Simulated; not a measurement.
# Se4Rh2Ni, r2SCAN with spin-orbit coupling: a self-consistent calculation at fixed positions

Program: an electronic-structure code (development build), plane waves with its own PAW datasets. The cell matches entry 4344329 of the Crystallography Open Database, at 1.017 times its volume per atom.

## Input

Lengths are in Å, energies in eV and positions fractional. Keys for the starting density, mixing and convergence are left out.

```yaml
crystal:
  lattice:
    - [0.0, 3.669653, 0.0]
    - [6.193689, -1.834826, 0.0]
    - [3.000867, 0.0, -5.559256]
  atoms:
    - { symbol: Se, position: [0.118, 0.236, 0.545] }
    - { symbol: Se, position: [0.882, 0.764, 0.455] }
    - { symbol: Se, position: [0.634, 0.268, 0.019] }
    - { symbol: Se, position: [0.366, 0.732, 0.981] }
    - { symbol: Rh, position: [0.734, 0.468, 0.288], spin: 1, spin_axis: [0.37112, 0.1076, 0.92233] }
    - { symbol: Rh, position: [0.266, 0.532, 0.712], spin: 1, spin_axis: [0.37112, 0.1076, 0.92233] }
    - { symbol: Ni, position: [0.0, 0.0, 0.0], spin: 2, spin_axis: [0.37112, 0.1076, 0.92233] }
kpoints:
  mp_grid: { grid: [5, 4, 3], shift: [0.5, 0.5, 0.5] }
magnetization:
  noncollinear: true
  spin_orbit: true
scf:
  occupations: { method: gaussian, width: 0.0293 }
hamiltonian:
  pseudopotentials: { kind: paw_fr }
  xc: r2scan
basis:
  ecutwfc: 500
```

## Result

- Free energy: -40562.8712 eV per cell, -5794.6959 eV per atom (its zero depends on the PAW datasets)
- Energy extrapolated to zero smearing: -40562.8710 eV per cell
- Valence electrons: 116
- k-points at the start of the run: 30
- Spin: spinor wavefunctions
- Total spin moment of the cell: about (0.3, 0.1, 0.9) μB

Electrons near each atom are the smooth valence density's integral over a sphere (radii in Å: Se 1.40, Rh 1.40, Ni 1.38). The spheres may overlap, only waves up to 11 Å⁻¹ are summed, and the values aren't ionic charges. The spin moments are the program's own, under a smooth weight round each atom that overlaps its neighbours', so an atom can show some of a neighbour's spin and they needn't add up to the total.

| Atom | Electrons | Spin moment (x, y, z), μB |
|---|---|---|
| Se 1 | 15.19 | 0.01, 0.00, 0.03 |
| Se 2 | 15.19 | 0.01, 0.00, 0.03 |
| Se 3 | 15.13 | 0.01, 0.00, 0.03 |
| Se 4 | 15.13 | 0.01, 0.00, 0.03 |
| Rh 5 | 16.41 | 0.00, 0.00, -0.01 |
| Rh 6 | 16.41 | 0.00, 0.00, -0.01 |
| Ni 7 | 17.57 | 0.29, 0.08, 0.73 |

Long-wave Fourier components of the smooth valence density, as its integral over the cell times exp(-iG·r), in electrons:

| h k l | d, Å | Re | Im |
|---|---|---|---|
| 0 0 1 | 5.559 | 10.3 | 0.00 |
| 0 1 0 | 5.450 | -12.9 | 0.00 |
| 0 1 1 | 5.371 | 16.3 | 0.00 |
| 1 0 0 | 3.478 | 13.7 | 0.00 |
| 1 -1 0 | 3.478 | 13.7 | 0.00 |
| 0 1 -1 | 3.205 | 15.6 | 0.00 |
| 1 0 1 | 3.172 | 11.6 | 0.00 |
| 1 -1 -1 | 3.172 | 11.6 | 0.00 |
| 0 1 2 | 3.156 | 17.3 | 0.00 |
| 0 2 1 | 3.096 | 18.5 | 0.00 |
| 0 0 2 | 2.780 | 32.8 | 0.00 |
| 1 0 -1 | 2.766 | -39.5 | 0.00 |
| 1 -1 1 | 2.766 | -39.5 | 0.00 |
| 0 2 0 | 2.725 | -8.77 | 0.00 |

This state isn't known to be the ground state.
